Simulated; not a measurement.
# Ba2Ti2O6, r2SCAN +U: a self-consistent calculation at fixed positions

Program: an electronic-structure code (development build), plane waves with its own PAW datasets. The cell matches entry 9014230 of the Crystallography Open Database, at 1.005 times its volume per atom.

## Input

Lengths are in Å, energies in eV and positions fractional. Keys for the starting density, mixing and convergence are left out.

```yaml
crystal:
  lattice:
    - [4.01001617, 0.0, 0.0]
    - [0.02239583, 8.01999227, 0.0]
    - [0.01119792, 0.01116787, 4.00998612]
  atoms:
    - { symbol: Ba, position: [0.0, 0.0, 0.0] }
    - { symbol: Ba, position: [0.0, 0.5, 0.0] }
    - { symbol: Ti, position: [0.488, 0.244, 0.488] }
    - { symbol: Ti, position: [0.488, 0.744, 0.488] }
    - { symbol: O, position: [0.5116, 0.2558, 0.0195] }
    - { symbol: O, position: [0.5116, 0.7558, 0.0195] }
    - { symbol: O, position: [0.0195, 0.2558, 0.5116] }
    - { symbol: O, position: [0.0195, 0.7558, 0.5116] }
    - { symbol: O, position: [0.5116, 0.00975, 0.5116] }
    - { symbol: O, position: [0.5116, 0.50975, 0.5116] }
kpoints:
  mp_grid: { grid: [5, 3, 5], shift: [0.0, 0.0, 0.0] }
magnetization:
  spin_polarized: true
scf:
  occupations: { method: fermi_dirac }
hamiltonian:
  pseudopotentials: { kind: paw }
  xc: r2scan
  hubbard:
    projectors: all-electron-ortho-atomic
    sites: [{ species: Ti, l: d, u: 7.59, j: 0.79 }]
basis:
  ecutwfc: 500
```

## Result

- Free energy: -20356.3570 eV per cell, -2035.6357 eV per atom (its zero depends on the PAW datasets)
- Energy extrapolated to zero smearing: -20356.3570 eV per cell
- Valence electrons: 80
- k-points at the start of the run: 24
- Spin: collinear, with every site's spin moment under 0.01 μB

Electrons near each atom are the smooth valence density's integral over a sphere (radii in Å: Ba 1.40, Ti 1.40, O 0.95). The spheres may overlap, only waves up to 11 Å⁻¹ are summed, and the values aren't ionic charges.

| Atom | Electrons |
|---|---|
| Ba 1 | 7.45 |
| Ba 2 | 7.45 |
| Ti 3 | 11.67 |
| Ti 4 | 11.67 |
| O 5 | 5.79 |
| O 6 | 5.79 |
| O 7 | 5.79 |
| O 8 | 5.79 |
| O 9 | 5.79 |
| O 10 | 5.79 |

Long-wave Fourier components of the smooth valence density, as its integral over the cell times exp(-iG·r), in electrons:

| h k l | d, Å | Re | Im |
|---|---|---|---|
| 1 0 0 | 4.010 | -16.8 | -1.08 |
| 0 0 1 | 4.010 | -16.8 | -1.08 |
| 0 2 0 | 4.010 | -16.8 | -1.08 |
| 1 0 1 | 2.839 | 10.9 | 4.27 |
| 0 2 1 | 2.839 | 10.9 | 4.27 |
| 1 2 0 | 2.839 | 10.9 | 4.27 |
| 1 0 -1 | 2.832 | 10.7 | 0.00 |
| 0 2 -1 | 2.832 | 10.7 | 0.00 |
| 1 -2 0 | 2.832 | 10.7 | 0.00 |
| 1 2 1 | 2.322 | 14.1 | -8.53 |
| 1 2 -1 | 2.313 | 14.4 | -2.86 |
| 1 -2 -1 | 2.313 | 14.4 | 2.86 |
| 1 -2 1 | 2.313 | 14.4 | -2.86 |
| 2 0 0 | 2.005 | 29.4 | -1.92 |

This state isn't known to be the ground state.
